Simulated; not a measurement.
# K2Sc2O4, PBEsol: a self-consistent calculation at fixed positions

Program: an electronic-structure code (development build), plane waves with its own PAW datasets. The cell is a known structure type with other elements put in, then strained and with its atoms displaced. It was generated, and needn't be a real material.

## Input

Lengths are in Å, energies in eV and positions fractional. Keys for the starting density, mixing and convergence are left out.

```yaml
crystal:
  lattice:
    - [1.754466, 2.99837, 0.007598]
    - [-1.799604, 3.02443, -0.065404]
    - [0.279685, -0.127865, 14.140059]
  atoms:
    - { symbol: K, position: [0.34731, 0.364844, 0.254765] }
    - { symbol: K, position: [0.695772, 0.675043, 0.74962] }
    - { symbol: Sc, position: [0.967316, 0.021962, 0.996746] }
    - { symbol: Sc, position: [0.05777, 0.980671, 0.499063] }
    - { symbol: O, position: [0.337006, 0.330205, 0.078133] }
    - { symbol: O, position: [0.640303, 0.723947, 0.586433] }
    - { symbol: O, position: [0.346361, 0.298199, 0.428974] }
    - { symbol: O, position: [0.674019, 0.628459, 0.917234] }
kpoints:
  mp_grid: { grid: [6, 6, 2], shift: [0.0, 0.5, 0.5] }
magnetization:
  spin_polarized: false
scf:
  occupations: { method: fermi_dirac, width: 0.0134 }
  lower_state_search: "off"
hamiltonian:
  pseudopotentials: { kind: paw }
  xc: pbesol
basis:
  ecutwfc: 420
```

## Result

- Free energy: -9506.6110 eV per cell, -1188.3264 eV per atom (its zero depends on the PAW datasets)
- Energy extrapolated to zero smearing: -9506.6110 eV per cell
- Valence electrons: 64
- k-points at the start of the run: 36
- Spin: not polarised

Electrons near each atom are the smooth valence density's integral over a sphere (radii in Å: K 1.40, Sc 1.40, O 0.95). The spheres may overlap, only waves up to 11 Å⁻¹ are summed, and the values aren't ionic charges.

| Atom | Electrons |
|---|---|
| K 1 | 7.90 |
| K 2 | 7.97 |
| Sc 3 | 9.40 |
| Sc 4 | 9.50 |
| O 5 | 5.56 |
| O 6 | 5.56 |
| O 7 | 5.60 |
| O 8 | 5.57 |

Long-wave Fourier components of the smooth valence density, as the integral over the cell of the density times exp(-iG·r), in electrons:

| h k l | d, Å | Re | Im |
|---|---|---|---|
| 0 0 1 | 14.130 | -0.32 | 0.86 |
| 0 0 2 | 7.065 | 16.4 | 0.42 |
| 0 0 3 | 4.710 | 0.26 | 0.47 |
| 0 0 4 | 3.532 | 16.8 | 0.63 |
| 0 1 0 | 3.079 | -0.86 | 0.06 |
| 1 0 0 | 3.040 | -2.78 | -0.39 |
| 0 1 -1 | 3.036 | 13.5 | -2.94 |
| 1 1 0 | 3.011 | -2.09 | -0.03 |
| 1 0 1 | 2.988 | -15.0 | 5.07 |
| 0 1 1 | 2.981 | -18.8 | -1.28 |
| 1 0 -1 | 2.957 | 17.4 | 3.04 |
| 1 1 -1 | 2.956 | -13.8 | 3.37 |
| 1 1 1 | 2.934 | 17.7 | -0.99 |
| 0 1 -2 | 2.869 | 12.0 | -0.78 |

This state isn't known to be the ground state.
